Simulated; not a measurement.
# C2H4Cl2F2, a composed functional: a self-consistent calculation at fixed positions

Program: an electronic-structure code (development build), plane waves with its own PAW datasets. The cell is strained, with displaced atoms. It was generated, and needn't be a real material.

## Input

Lengths are in Å, energies in eV and positions fractional. Keys for the starting density, mixing and convergence are left out.

```yaml
crystal:
  lattice:
    - [6.700086, 0.061372, -0.048836]
    - [0.037613, 4.214557, 0.059594]
    - [-1.587288, 0.054301, 4.838425]
  atoms:
    - { symbol: C, position: [0.199207, 0.86014, 0.349533] }
    - { symbol: C, position: [0.805295, 0.36024, 0.647033] }
    - { symbol: H, position: [0.150951, 0.604559, 0.291295] }
    - { symbol: H, position: [0.845567, 0.110188, 0.707384] }
    - { symbol: H, position: [0.261984, 0.898506, 0.57106] }
    - { symbol: H, position: [0.731169, 0.40472, 0.430932] }
    - { symbol: Cl, position: [0.364846, 2.1e-05, 0.174024] }
    - { symbol: Cl, position: [0.636195, 0.504838, 0.83076] }
    - { symbol: F, position: [0.016759, 0.040965, 0.265991] }
    - { symbol: F, position: [0.982748, 0.541235, 0.730084] }
kpoints:
  mp_grid: { grid: [3, 4, 4], shift: [0.0, 0.5, 0.0] }
magnetization:
  spin_polarized: false
scf:
  occupations: { method: cold, width: 0.0699 }
  lower_state_search: "off"
hamiltonian:
  pseudopotentials: { kind: paw }
  xc: { exchange: { slater: 0.51, rpw86: 0.49 }, correlation: pbe }
basis:
  ecutwfc: 420
```

## Result

- Free energy: -4272.7998 eV per cell, -427.2800 eV per atom (its zero depends on the PAW datasets)
- Energy extrapolated to zero smearing: -4272.7998 eV per cell
- Valence electrons: 40
- k-points at the start of the run: 24
- Spin: not polarised

Electrons near each atom are the smooth valence density's integral over a sphere (radii in Å: C 1.06, H 0.66, Cl 1.28, F 0.96). The spheres may overlap, only waves up to 11 Å⁻¹ are summed, and the values aren't ionic charges.

| Atom | Electrons |
|---|---|
| C 1 | 4.75 |
| C 2 | 4.72 |
| H 3 | 0.80 |
| H 4 | 0.86 |
| H 5 | 0.87 |
| H 6 | 0.90 |
| Cl 7 | 6.37 |
| Cl 8 | 6.31 |
| F 9 | 6.82 |
| F 10 | 6.80 |

Long-wave Fourier components of the smooth valence density, as its integral over the cell times exp(-iG·r), in electrons:

| h k l | d, Å | Re | Im |
|---|---|---|---|
| 1 0 0 | 6.349 | 8.36 | 0.02 |
| 0 0 1 | 4.825 | -2.00 | -0.12 |
| 1 0 -1 | 4.616 | 7.52 | -0.02 |
| 0 1 0 | 4.213 | -0.04 | 0.17 |
| 1 1 0 | 3.553 | 4.88 | -10.9 |
| 1 -1 0 | 3.469 | -4.88 | -10.4 |
| 1 0 1 | 3.360 | -15.3 | 0.11 |
| 0 1 1 | 3.219 | 0.57 | -18.2 |
| 2 0 0 | 3.175 | 4.33 | 0.09 |
| 2 0 -1 | 3.154 | 0.98 | -0.16 |
| 0 1 -1 | 3.130 | -0.38 | 17.9 |
| 1 -1 -1 | 3.125 | 1.84 | 6.34 |
| 1 1 -1 | 3.099 | -1.37 | 6.43 |
| 1 1 1 | 2.671 | -3.69 | -6.41 |

This state isn't known to be the ground state.
